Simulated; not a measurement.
# Sn2Cd2S8Li4, r2SCAN: a self-consistent calculation at fixed positions

Program: an electronic-structure code (development build), plane waves with its own PAW datasets. The cell matches entry 4302974 of the Crystallography Open Database, at 1.013 times its volume per atom.

## Input

Lengths are in Å, energies in eV and positions fractional. Keys for the starting density, mixing and convergence are left out.

```yaml
crystal:
  lattice:
    - [7.988952, 0.0, 0.0]
    - [0.0, 6.997701, 0.0]
    - [0.0, 0.0, 6.515884]
  atoms:
    - { symbol: Sn, position: [0.5, 0.16993, 0.80797] }
    - { symbol: Sn, position: [0.0, 0.83007, 0.30797] }
    - { symbol: Cd, position: [0.5, 0.84284, 0.30459] }
    - { symbol: Cd, position: [0.0, 0.15716, 0.80459] }
    - { symbol: S, position: [0.5, 0.18476, 0.1754] }
    - { symbol: S, position: [0.0, 0.81524, 0.6754] }
    - { symbol: S, position: [0.5, 0.84406, 0.6973] }
    - { symbol: S, position: [0.0, 0.15594, 0.1973] }
    - { symbol: S, position: [0.25928, 0.3368, 0.6806] }
    - { symbol: S, position: [0.24072, 0.6632, 0.1806] }
    - { symbol: S, position: [0.74072, 0.3368, 0.6806] }
    - { symbol: S, position: [0.75928, 0.6632, 0.1806] }
    - { symbol: Li, position: [0.2453, 0.3324, 0.304] }
    - { symbol: Li, position: [0.2547, 0.6676, 0.804] }
    - { symbol: Li, position: [0.7547, 0.3324, 0.304] }
    - { symbol: Li, position: [0.7453, 0.6676, 0.804] }
kpoints:
  mp_grid: { grid: [3, 3, 3], shift: [0.5, 0.0, 0.0] }
magnetization:
  spin_polarized: false
scf:
  occupations: { method: fermi_dirac }
  lower_state_search: "off"
hamiltonian:
  pseudopotentials: { kind: paw }
  xc: r2scan
basis:
  ecutwfc: 500
```

## Result

- Free energy: -36696.9419 eV per cell, -2293.5589 eV per atom (its zero depends on the PAW datasets)
- Energy extrapolated to zero smearing: -36696.9419 eV per cell
- Valence electrons: 128
- k-points at the start of the run: 8
- Spin: not polarised

Electrons near each atom are the smooth valence density's integral over a sphere (radii in Å: Sn 1.40, Cd 1.40, S 1.32, Li 1.40). The spheres may overlap, only waves up to 11 Å⁻¹ are summed, and the values aren't ionic charges.

| Atom | Electrons |
|---|---|
| Sn 1 | 12.36 |
| Sn 2 | 12.36 |
| Cd 3 | 18.71 |
| Cd 4 | 18.71 |
| S 5 | 5.40 |
| S 6 | 5.40 |
| S 7 | 5.40 |
| S 8 | 5.40 |
| S 9 | 5.39 |
| S 10 | 5.39 |
| S 11 | 5.39 |
| S 12 | 5.39 |
| Li 13 | 2.84 |
| Li 14 | 2.84 |
| Li 15 | 2.84 |
| Li 16 | 2.84 |

Long-wave Fourier components of the smooth valence density, as its integral over the cell times exp(-iG·r), in electrons:

| h k l | d, Å | Re | Im |
|---|---|---|---|
| 0 1 0 | 6.998 | 26.0 | 0.00 |
| 1 1 0 | 5.264 | 0.00 | -7.56 |
| 1 -1 0 | 5.264 | 0.00 | 7.56 |
| 1 0 1 | 5.049 | 2.79 | 9.70 |
| 1 0 -1 | 5.049 | 2.79 | -9.70 |
| 0 1 1 | 4.769 | 35.8 | -13.1 |
| 0 1 -1 | 4.769 | -35.8 | -13.1 |
| 1 1 1 | 4.095 | 2.21 | 6.62 |
| 1 1 -1 | 4.095 | 2.21 | -6.62 |
| 1 -1 1 | 4.095 | 2.21 | 6.62 |
| 1 -1 -1 | 4.095 | 2.21 | -6.62 |
| 2 0 0 | 3.994 | 42.2 | 0.00 |
| 0 2 0 | 3.499 | -38.7 | 0.00 |
| 2 1 0 | 3.469 | 41.9 | 0.00 |

This state isn't known to be the ground state.
